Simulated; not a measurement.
# Ta2O8Pr2, r2SCAN: a self-consistent calculation at fixed positions

Program: an electronic-structure code (development build), plane waves with its own PAW datasets. The cell is a known structure type with other elements put in, at an estimated volume. It was generated, and needn't be a real material.

## Input

Lengths are in Å, energies in eV and positions fractional. Keys for the starting density, mixing and convergence are left out.

```yaml
crystal:
  lattice:
    - [5.48765, 0.0, 0.0]
    - [0.0, 5.645501, 0.0]
    - [-0.606602, 0.0, 5.258817]
  atoms:
    - { symbol: Ta, position: [0.25, 0.3069, 0.0] }
    - { symbol: Ta, position: [0.75, 0.6931, 0.0] }
    - { symbol: O, position: [0.4965, 0.4348, 0.2688] }
    - { symbol: O, position: [0.0035, 0.4348, 0.7312] }
    - { symbol: O, position: [0.5035, 0.5652, 0.7312] }
    - { symbol: O, position: [0.9965, 0.5652, 0.2688] }
    - { symbol: O, position: [0.0997, 0.0868, 0.2534] }
    - { symbol: O, position: [0.4003, 0.0868, 0.7466] }
    - { symbol: O, position: [0.9003, 0.9132, 0.7466] }
    - { symbol: O, position: [0.5997, 0.9132, 0.2534] }
    - { symbol: Pr, position: [0.25, 0.7656, 0.5] }
    - { symbol: Pr, position: [0.75, 0.2344, 0.5] }
kpoints:
  mp_grid: { grid: [4, 3, 4], shift: [0.0, 0.0, 0.5] }
magnetization:
  spin_polarized: false
scf:
  occupations: { method: fermi_dirac }
hamiltonian:
  pseudopotentials: { kind: paw }
  xc: r2scan
basis:
  ecutwfc: 500
```

## Result

- Free energy: -38347.3147 eV per cell, -3195.6096 eV per atom (its zero depends on the PAW datasets)
- Energy extrapolated to zero smearing: -38347.0055 eV per cell
- Valence electrons: 100
- k-points at the start of the run: 24 (the crystal's symmetry wasn't imposed)
- Spin: not polarised

Electrons near each atom are the smooth valence density's integral over a sphere (radii in Å: Ta 1.40, O 0.95, Pr 1.40). The spheres may overlap, only waves up to 11 Å⁻¹ are summed, and the values aren't ionic charges.

| Atom | Electrons |
|---|---|
| Ta 1 | 11.23 |
| Ta 2 | 11.23 |
| O 3 | 5.81 |
| O 4 | 5.81 |
| O 5 | 5.81 |
| O 6 | 5.81 |
| O 7 | 5.67 |
| O 8 | 5.67 |
| O 9 | 5.67 |
| O 10 | 5.67 |
| Pr 11 | 10.64 |
| Pr 12 | 10.64 |

Long-wave Fourier components of the smooth valence density, as the integral over the cell of the density times exp(-iG·r), in electrons:

| h k l | d, Å | Re | Im |
|---|---|---|---|
| 0 1 0 | 5.646 | -6.34 | 0.00 |
| 0 0 1 | 5.259 | -2.34 | 0.00 |
| 1 1 0 | 3.922 | -6.78 | 0.00 |
| 1 -1 0 | 3.922 | 6.78 | 0.00 |
| 0 1 1 | 3.848 | -5.18 | 0.00 |
| 0 1 -1 | 3.848 | -5.18 | 0.00 |
| 1 1 -1 | 3.276 | -24.9 | 0.00 |
| 1 -1 -1 | 3.276 | 24.9 | 0.00 |
| 1 1 1 | 3.026 | -23.7 | 0.00 |
| 1 -1 1 | 3.026 | 23.7 | 0.00 |
| 0 2 0 | 2.823 | 0.81 | 0.00 |
| 2 0 0 | 2.726 | 1.07 | -0.01 |
| 0 0 2 | 2.629 | -12.5 | -0.01 |
| 2 0 -1 | 2.542 | 10.7 | 0.01 |

This state isn't known to be the ground state. Spin polarisation was switched off, and a magnetic state may lie much lower.
